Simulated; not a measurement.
# Bi2Cd2I2Se4, PBE: a self-consistent calculation at fixed positions

Program: an electronic-structure code (development build), plane waves with its own PAW datasets. The cell is strained, with displaced atoms. It was generated, and needn't be a real material.

## Input

Lengths are in Å, energies in eV and positions fractional. Keys for the starting density, mixing and convergence are left out.

```yaml
crystal:
  lattice:
    - [-0.025619, 4.200889, 0.052194]
    - [6.922664, -2.142182, 0.095295]
    - [-0.022763, -0.127854, -10.212888]
  atoms:
    - { symbol: Bi, position: [0.29671, 0.584308, 0.306855] }
    - { symbol: Bi, position: [0.679589, 0.422364, 0.694326] }
    - { symbol: Cd, position: [0.011371, 0.999651, 0.504545] }
    - { symbol: Cd, position: [0.003453, 0.004028, 0.010742] }
    - { symbol: I, position: [0.354107, 0.735159, 0.902755] }
    - { symbol: I, position: [0.648058, 0.266574, 0.090296] }
    - { symbol: Se, position: [0.958256, 0.845841, 0.251143] }
    - { symbol: Se, position: [0.109756, 0.143692, 0.755207] }
    - { symbol: Se, position: [0.365899, 0.705787, 0.562981] }
    - { symbol: Se, position: [0.671002, 0.290735, 0.440509] }
kpoints:
  mp_grid: { grid: [5, 3, 2], shift: [0.0, 0.5, 0.0] }
magnetization:
  spin_polarized: false
scf:
  occupations: { method: fermi_dirac }
  lower_state_search: "off"
hamiltonian:
  pseudopotentials: { kind: paw }
  xc: pbe
basis:
  ecutwfc: 420
```

## Result

- Free energy: -78208.3498 eV per cell, -7820.8350 eV per atom (its zero depends on the PAW datasets)
- Energy extrapolated to zero smearing: -78208.3492 eV per cell
- Valence electrons: 168
- k-points at the start of the run: 16
- Spin: not polarised

Electrons near each atom are the smooth valence density's integral over a sphere (radii in Å: Bi 1.40, Cd 1.40, I 1.40, Se 1.40). The spheres may overlap, only waves up to 11 Å⁻¹ are summed, and the values aren't ionic charges.

| Atom | Electrons |
|---|---|
| Bi 1 | 12.66 |
| Bi 2 | 12.65 |
| Cd 3 | 18.57 |
| Cd 4 | 18.65 |
| I 5 | 15.10 |
| I 6 | 15.12 |
| Se 7 | 14.99 |
| Se 8 | 14.97 |
| Se 9 | 14.95 |
| Se 10 | 14.94 |

Long-wave Fourier components of the smooth valence density, as its integral over the cell times exp(-iG·r), in electrons:

| h k l | d, Å | Re | Im |
|---|---|---|---|
| 0 0 1 | 10.209 | -11.0 | 0.20 |
| 0 1 0 | 6.909 | 20.7 | 0.53 |
| 0 1 -1 | 5.776 | 4.50 | -0.91 |
| 0 1 1 | 5.669 | 19.6 | -1.57 |
| 0 0 2 | 5.104 | 19.4 | -1.98 |
| 0 1 -2 | 4.145 | 36.1 | -0.53 |
| 0 1 2 | 4.067 | 12.0 | -4.52 |
| 1 -1 0 | 4.032 | 16.2 | -4.86 |
| 1 0 0 | 4.004 | 16.6 | -4.98 |
| 1 -1 -1 | 3.774 | 10.1 | -4.79 |
| 1 0 -1 | 3.766 | -8.85 | 5.00 |
| 1 -1 1 | 3.727 | -7.90 | 3.54 |
| 1 0 1 | 3.691 | 16.0 | -6.11 |
| 0 2 0 | 3.455 | -11.0 | -1.76 |

This state isn't known to be the ground state.
